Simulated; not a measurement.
# Ge2Ni2Y, r2SCAN: a self-consistent calculation at fixed positions

Program: an electronic-structure code (development build), plane waves with its own PAW datasets. The cell is a known structure type with other elements put in, then strained and with its atoms displaced. It was generated, and needn't be a real material.

## Input

Lengths are in Å, energies in eV and positions fractional. Keys for the starting density, mixing and convergence are left out.

```yaml
crystal:
  lattice:
    - [0.001877, 4.020958, -0.007846]
    - [4.034223, 0.001877, -0.023808]
    - [2.046766, 2.020881, -4.884448]
  atoms:
    - { symbol: Ge, position: [0.366494, 0.354295, 0.275197] }
    - { symbol: Ge, position: [0.634365, 0.636105, 0.748289] }
    - { symbol: Ni, position: [0.755749, 0.209927, 0.516561] }
    - { symbol: Ni, position: [0.224672, 0.749749, 0.51461] }
    - { symbol: "Y", position: [0.963599, 0.965599, 0.016644] }
kpoints:
  mp_grid: { grid: [5, 5, 4], shift: [0.0, 0.5, 0.0] }
magnetization:
  spin_polarized: false
scf:
  occupations: { method: fermi_dirac, width: 0.0679 }
  lower_state_search: "off"
hamiltonian:
  pseudopotentials: { kind: paw }
  xc: r2scan
basis:
  ecutwfc: 500
```

## Result

- Free energy: -24159.4032 eV per cell, -4831.8806 eV per atom (its zero depends on the PAW datasets)
- Energy extrapolated to zero smearing: -24159.3778 eV per cell
- Valence electrons: 75
- k-points at the start of the run: 51
- Spin: not polarised

Electrons near each atom are the smooth valence density's integral over a sphere (radii in Å: Ge 1.40, Ni 1.38, Y 1.40). The spheres may overlap, only waves up to 11 Å⁻¹ are summed, and the values aren't ionic charges.

| Atom | Electrons |
|---|---|
| Ge 1 | 13.37 |
| Ge 2 | 13.50 |
| Ni 3 | 18.04 |
| Ni 4 | 18.00 |
| Y 5 | 8.87 |

Long-wave Fourier components of the smooth valence density, as its integral over the cell times exp(-iG·r), in electrons:

| h k l | d, Å | Re | Im |
|---|---|---|---|
| 0 0 1 | 4.868 | -26.1 | 2.47 |
| 0 1 1 | 3.743 | -12.6 | 1.32 |
| 1 0 1 | 3.722 | -11.5 | 2.08 |
| 1 0 0 | 3.711 | -5.18 | 1.71 |
| 0 1 0 | 3.711 | -3.64 | 1.46 |
| 1 1 1 | 2.849 | -3.24 | -1.66 |
| 1 -1 0 | 2.847 | -2.30 | 1.15 |
| 0 1 2 | 2.543 | 20.1 | -1.71 |
| 1 0 2 | 2.530 | 20.4 | -2.32 |
| 1 0 -1 | 2.521 | 15.5 | 1.98 |
| 0 1 -1 | 2.514 | 15.0 | 2.06 |
| 1 1 2 | 2.471 | 28.2 | 0.78 |
| 1 -1 -1 | 2.463 | 27.1 | 1.22 |
| 1 -1 1 | 2.451 | 25.2 | -4.00 |

This state isn't known to be the ground state.
